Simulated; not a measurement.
# Mn8Y4, LDA: a self-consistent calculation at fixed positions

Program: an electronic-structure code (development build), plane waves with its own PAW datasets. The cell matches entry 1538940 of the Crystallography Open Database, at 1.012 times its volume per atom.

## Input

Lengths are in Å, energies in eV and positions fractional. Keys for the starting density, mixing and convergence are left out.

```yaml
crystal:
  lattice:
    - [0.0, 3.85572761, 3.85572761]
    - [3.85572761, 0.0, 3.85572761]
    - [7.71145521, 7.71145521, 0.0]
  symmetry: { detect: false, time_reversal: true }
  atoms:
    - { symbol: Mn, position: [0.625, 0.625, 0.3125], spin: 4.5 }
    - { symbol: Mn, position: [0.625, 0.625, 0.8125], spin: -4.5 }
    - { symbol: Mn, position: [0.125, 0.625, 0.3125], spin: 4.5 }
    - { symbol: Mn, position: [0.125, 0.625, 0.8125], spin: 4.5 }
    - { symbol: Mn, position: [0.625, 0.625, 0.0625], spin: 4.5 }
    - { symbol: Mn, position: [0.625, 0.625, 0.5625], spin: 4.5 }
    - { symbol: Mn, position: [0.625, 0.125, 0.3125], spin: 4.5 }
    - { symbol: Mn, position: [0.625, 0.125, 0.8125], spin: 4.5 }
    - { symbol: "Y", position: [0.0, 0.0, 0.0] }
    - { symbol: "Y", position: [0.0, 0.0, 0.5] }
    - { symbol: "Y", position: [0.25, 0.25, 0.125] }
    - { symbol: "Y", position: [0.25, 0.25, 0.625] }
kpoints:
  mp_grid: { grid: [4, 4, 2], shift: [0.0, 0.0, 0.0] }
magnetization:
  spin_polarized: true
scf:
  occupations: { method: gaussian, width: 0.0455 }
  lower_state_search: standard
hamiltonian:
  pseudopotentials: { kind: paw }
  xc: lda
basis:
  ecutwfc: 420
```

## Result

- Free energy: -45707.7321 eV per cell, -3808.9777 eV per atom (its zero depends on the PAW datasets)
- Energy extrapolated to zero smearing: -45707.7220 eV per cell
- Valence electrons: 164
- k-points at the start of the run: 20
- Spin: collinear
- Total spin moment of the cell: about 0.0 μB

Electrons near each atom are the smooth valence density's integral over a sphere (radii in Å: Mn 1.40, Y 1.40). The spheres may overlap, only waves up to 11 Å⁻¹ are summed, and the values aren't ionic charges. The spin moments are the program's own, from other spheres that don't overlap.

| Atom | Electrons | Spin moment, μB |
|---|---|---|
| Mn 1 | 14.32 | -2.71 |
| Mn 2 | 14.32 | -2.71 |
| Mn 3 | 14.32 | 2.71 |
| Mn 4 | 14.32 | 2.71 |
| Mn 5 | 14.32 | -2.71 |
| Mn 6 | 14.32 | -2.71 |
| Mn 7 | 14.32 | 2.71 |
| Mn 8 | 14.32 | 2.71 |
| Y 9 | 8.93 | 0.00 |
| Y 10 | 8.93 | 0.00 |
| Y 11 | 8.93 | 0.00 |
| Y 12 | 8.93 | 0.00 |

Long-wave Fourier components of the smooth valence density, as its integral over the cell times exp(-iG·r), in electrons:

| h k l | d, Å | Re | Im |
|---|---|---|---|
| 1 0 0 | 4.452 | -20.4 | 20.4 |
| 0 1 0 | 4.452 | -20.4 | 20.4 |
| 1 1 2 | 4.452 | -20.4 | -20.4 |
| 0 0 2 | 4.452 | -20.4 | 20.4 |
| 2 1 2 | 2.726 | 18.5 | 0.00 |
| 1 2 2 | 2.726 | 18.5 | 0.00 |
| 1 -1 0 | 2.726 | 18.7 | 0.00 |
| 1 0 -2 | 2.726 | 18.5 | 0.00 |
| 0 1 -2 | 2.726 | 18.5 | 0.00 |
| 1 1 4 | 2.726 | 18.7 | 0.00 |
| 2 2 2 | 2.325 | 31.8 | -31.8 |
| 2 1 0 | 2.325 | 31.8 | 31.8 |
| 1 2 0 | 2.325 | 31.8 | 31.8 |
| 2 0 2 | 2.325 | 31.7 | 31.7 |

This state isn't known to be the ground state.
